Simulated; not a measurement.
# Fe2Br2O6N6, PBE: a self-consistent calculation at fixed positions

Program: an electronic-structure code (development build), plane waves with its own PAW datasets. The cell is a known structure type with other elements put in, then strained and with its atoms displaced. It was generated, and needn't be a real material.

## Input

Lengths are in Å, energies in eV and positions fractional. Keys for the starting density, mixing and convergence are left out.

```yaml
crystal:
  lattice:
    - [7.36281, 0.020463, 0.078002]
    - [-3.663683, 6.250927, -0.040462]
    - [0.065711, -0.001421, 5.929995]
  atoms:
    - { symbol: Fe, position: [0.67552, 0.341597, 0.288006] }
    - { symbol: Fe, position: [0.344233, 0.661063, 0.80993] }
    - { symbol: Br, position: [0.68486, 0.349555, 0.692129] }
    - { symbol: Br, position: [0.334925, 0.666656, 0.1539] }
    - { symbol: O, position: [0.862108, 0.732195, 0.030876] }
    - { symbol: O, position: [0.126962, 0.864835, 0.557375] }
    - { symbol: O, position: [0.268722, 0.140083, 0.049101] }
    - { symbol: O, position: [0.141649, 0.279936, 0.549719] }
    - { symbol: O, position: [0.882615, 0.15213, 0.078414] }
    - { symbol: O, position: [0.738862, 0.8635, 0.562558] }
    - { symbol: "N", position: [0.79092, 0.571365, 0.167883] }
    - { symbol: "N", position: [0.21408, 0.80196, 0.683645] }
    - { symbol: "N", position: [0.428056, 0.209002, 0.175032] }
    - { symbol: "N", position: [0.20201, 0.415865, 0.662771] }
    - { symbol: "N", position: [0.820522, 0.232457, 0.177822] }
    - { symbol: "N", position: [0.566895, 0.770614, 0.677238] }
kpoints:
  mp_grid: { grid: [3, 3, 3], shift: [0.0, 0.0, 0.5] }
magnetization:
  spin_polarized: false
scf:
  occupations: { method: fermi_dirac }
  lower_state_search: "off"
hamiltonian:
  pseudopotentials: { kind: paw }
  xc: pbe
basis:
  ecutwfc: 420
```

## Result

- Free energy: -20221.2915 eV per cell, -1263.8307 eV per atom (its zero depends on the PAW datasets)
- Energy extrapolated to zero smearing: -20221.2601 eV per cell
- Valence electrons: 112
- k-points at the start of the run: 14
- Spin: not polarised

Electrons near each atom are the smooth valence density's integral over a sphere (radii in Å: Fe 1.40, Br 1.40, O 0.95, N 1.02). The spheres may overlap, only waves up to 11 Å⁻¹ are summed, and the values aren't ionic charges.

| Atom | Electrons |
|---|---|
| Fe 1 | 17.68 |
| Fe 2 | 17.64 |
| Br 3 | 6.11 |
| Br 4 | 6.40 |
| O 5 | 5.70 |
| O 6 | 5.83 |
| O 7 | 5.75 |
| O 8 | 6.21 |
| O 9 | 6.25 |
| O 10 | 5.75 |
| N 11 | 5.37 |
| N 12 | 5.29 |
| N 13 | 5.26 |
| N 14 | 6.03 |
| N 15 | 6.14 |
| N 16 | 5.43 |

Long-wave Fourier components of the smooth valence density, as its integral over the cell times exp(-iG·r), in electrons:

| h k l | d, Å | Re | Im |
|---|---|---|---|
| 1 0 0 | 6.362 | -8.83 | 0.63 |
| 1 -1 0 | 6.330 | -8.58 | 0.52 |
| 0 1 0 | 6.261 | -13.8 | -0.14 |
| 0 0 1 | 5.929 | 3.21 | 0.55 |
| 1 0 1 | 4.378 | 24.4 | -2.65 |
| 1 -1 1 | 4.369 | -26.7 | 2.60 |
| 0 1 -1 | 4.306 | 27.1 | 0.57 |
| 0 1 1 | 4.304 | -30.2 | 1.13 |
| 1 0 -1 | 4.298 | -28.0 | 0.74 |
| 1 -1 -1 | 4.287 | 24.5 | -1.94 |
| 2 -1 0 | 3.681 | 24.8 | -2.29 |
| 1 1 0 | 3.640 | 23.8 | -4.87 |
| 1 -2 0 | 3.622 | 23.9 | -3.12 |
| 2 0 0 | 3.181 | -31.4 | 3.37 |

This state isn't known to be the ground state.
